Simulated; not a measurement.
# LiBC4N3, PBE: a self-consistent calculation at fixed positions

Program: an electronic-structure code (development build), plane waves with its own PAW datasets. The cell is a crystal's, with a point defect. It was generated, and needn't be a real material.

## Input

Lengths are in Å, energies in eV and positions fractional. Keys for the starting density, mixing and convergence are left out.

```yaml
crystal:
  lattice:
    - [5.61355, 0.01901, 0.040119]
    - [0.01901, 5.648833, 0.114488]
    - [0.040119, 0.114488, 5.652517]
  atoms:
    - { symbol: Li, position: [0.512181, 0.497865, 0.492673] }
    - { symbol: B, position: [0.001445, 0.006776, 0.999893] }
    - { symbol: C, position: [0.845136, 0.167292, 0.175392] }
    - { symbol: C, position: [0.157679, 0.167172, 0.836997] }
    - { symbol: C, position: [0.166768, 0.822709, 0.173369] }
    - { symbol: C, position: [0.827756, 0.820454, 0.836289] }
    - { symbol: "N", position: [0.714357, 0.289429, 0.293055] }
    - { symbol: "N", position: [0.267584, 0.277742, 0.712088] }
    - { symbol: "N", position: [0.290009, 0.721348, 0.298035] }
kpoints:
  mp_grid: { grid: [3, 3, 3], shift: [0.0, 0.0, 0.0] }
magnetization:
  spin_polarized: false
scf:
  occupations: { method: fermi_dirac }
  lower_state_search: "off"
hamiltonian:
  pseudopotentials: { kind: paw }
  xc: pbe
total_charge: -2
basis:
  ecutwfc: 420
```

## Result

- Free energy: -2507.5725 eV per cell, -278.6192 eV per atom (its zero depends on the PAW datasets)
- Energy extrapolated to zero smearing: -2507.4661 eV per cell
- Valence electrons: 39
- k-points at the start of the run: 14
- Spin: not polarised

Electrons near each atom are the smooth valence density's integral over a sphere (radii in Å: Li 1.40, B 1.15, C 1.06, N 1.02). The spheres may overlap, only waves up to 11 Å⁻¹ are summed, and the values aren't ionic charges.

| Atom | Electrons |
|---|---|
| Li 1 | 2.93 |
| B 2 | 3.75 |
| C 3 | 4.56 |
| C 4 | 5.06 |
| C 5 | 4.83 |
| C 6 | 3.39 |
| N 7 | 5.24 |
| N 8 | 5.49 |
| N 9 | 5.43 |

Long-wave Fourier components of the smooth valence density, as its integral over the cell times exp(-iG·r), in electrons:

| h k l | d, Å | Re | Im |
|---|---|---|---|
| 0 0 1 | 5.649 | 3.03 | -4.28 |
| 0 1 0 | 5.645 | 3.64 | -3.94 |
| 1 0 0 | 5.613 | 4.42 | -3.92 |
| 0 1 1 | 4.076 | 11.0 | 2.14 |
| 1 0 1 | 4.010 | 11.1 | 2.46 |
| 1 1 0 | 3.993 | 10.6 | 0.48 |
| 1 -1 0 | 3.968 | 3.86 | 0.23 |
| 1 0 -1 | 3.954 | 3.96 | -0.39 |
| 0 1 -1 | 3.915 | 3.61 | -0.06 |
| 1 1 1 | 3.322 | -2.23 | -17.7 |
| 1 -1 -1 | 3.276 | 2.43 | -16.0 |
| 1 -1 1 | 3.219 | 1.89 | 16.2 |
| 1 1 -1 | 3.203 | 0.56 | 16.6 |
| 0 0 2 | 2.824 | -9.68 | 2.56 |

This state isn't known to be the ground state.
